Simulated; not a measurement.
# Bi4F12, PBE: a self-consistent calculation at fixed positions

Program: an electronic-structure code (development build), plane waves with its own PAW datasets. The cell is a slab in vacuum. It was generated, and needn't be a real material.

## Input

Lengths are in Å, energies in eV and positions fractional. Keys for the starting density, mixing and convergence are left out.

```yaml
crystal:
  lattice:
    - [5.761207, 0.0, 0.0]
    - [0.000978, 5.758915, 0.0]
    - [0.0, 0.0, 13.066867]
  atoms:
    - { symbol: Bi, position: [0.746938, 0.730365, 0.278034] }
    - { symbol: Bi, position: [0.271141, 0.716574, 0.073009] }
    - { symbol: Bi, position: [0.727737, 0.236894, 0.052342] }
    - { symbol: Bi, position: [0.256331, 0.245983, 0.26651] }
    - { symbol: F, position: [0.238798, 0.265558, 0.056814] }
    - { symbol: F, position: [0.737651, 0.231701, 0.270288] }
    - { symbol: F, position: [0.253934, 0.757719, 0.274737] }
    - { symbol: F, position: [0.753143, 0.717214, 0.052442] }
    - { symbol: F, position: [0.968393, 0.97255, 0.396972] }
    - { symbol: F, position: [0.50607, 0.499509, 0.172643] }
    - { symbol: F, position: [0.501173, 0.009634, 0.16766] }
    - { symbol: F, position: [0.51901, 0.497652, 0.393658] }
    - { symbol: F, position: [0.001916, 0.504109, 0.174531] }
    - { symbol: F, position: [0.999476, 0.502683, 0.389617] }
    - { symbol: F, position: [0.000289, 0.996939, 0.160424] }
    - { symbol: F, position: [0.505495, 0.996002, 0.374639] }
kpoints:
  mp_grid: { grid: [3, 3, 1], shift: [0.5, 0.5, 0.0] }
magnetization:
  spin_polarized: false
scf:
  occupations: { method: fermi_dirac }
  lower_state_search: "off"
hamiltonian:
  pseudopotentials: { kind: paw }
  xc: pbe
basis:
  ecutwfc: 420
```

## Result

- Free energy: -59279.3738 eV per cell, -3704.9609 eV per atom (its zero depends on the PAW datasets)
- Energy extrapolated to zero smearing: -59279.2468 eV per cell
- Valence electrons: 144
- k-points at the start of the run: 5
- Spin: not polarised

Electrons near each atom are the smooth valence density's integral over a sphere (radii in Å: Bi 1.40, F 0.96). The spheres may overlap, only waves up to 11 Å⁻¹ are summed, and the values aren't ionic charges.

| Atom | Electrons |
|---|---|
| Bi 1 | 12.39 |
| Bi 2 | 12.40 |
| Bi 3 | 12.36 |
| Bi 4 | 12.32 |
| F 5 | 6.63 |
| F 6 | 6.59 |
| F 7 | 6.60 |
| F 8 | 6.62 |
| F 9 | 6.53 |
| F 10 | 6.72 |
| F 11 | 6.69 |
| F 12 | 6.56 |
| F 13 | 6.70 |
| F 14 | 6.55 |
| F 15 | 6.66 |
| F 16 | 6.58 |

Long-wave Fourier components of the smooth valence density, as its integral over the cell times exp(-iG·r), in electrons:

| h k l | d, Å | Re | Im |
|---|---|---|---|
| 0 0 1 | 13.067 | 25.1 | -99.6 |
| 0 0 2 | 6.533 | -18.1 | -12.0 |
| 1 0 0 | 5.761 | -4.02 | 2.65 |
| 0 1 0 | 5.759 | -3.69 | 0.86 |
| 1 0 1 | 5.272 | -2.32 | 1.27 |
| 1 0 -1 | 5.272 | -2.43 | -4.67 |
| 0 1 1 | 5.270 | -0.33 | -1.33 |
| 0 1 -1 | 5.270 | -3.55 | -4.42 |
| 0 0 3 | 4.356 | 15.3 | -19.9 |
| 1 0 2 | 4.321 | -3.83 | 3.60 |
| 1 0 -2 | 4.321 | 6.60 | 2.05 |
| 0 1 2 | 4.320 | -3.54 | 0.41 |
| 0 1 -2 | 4.320 | -0.17 | -2.45 |
| 1 1 0 | 4.073 | -0.68 | 3.73 |

This state isn't known to be the ground state.
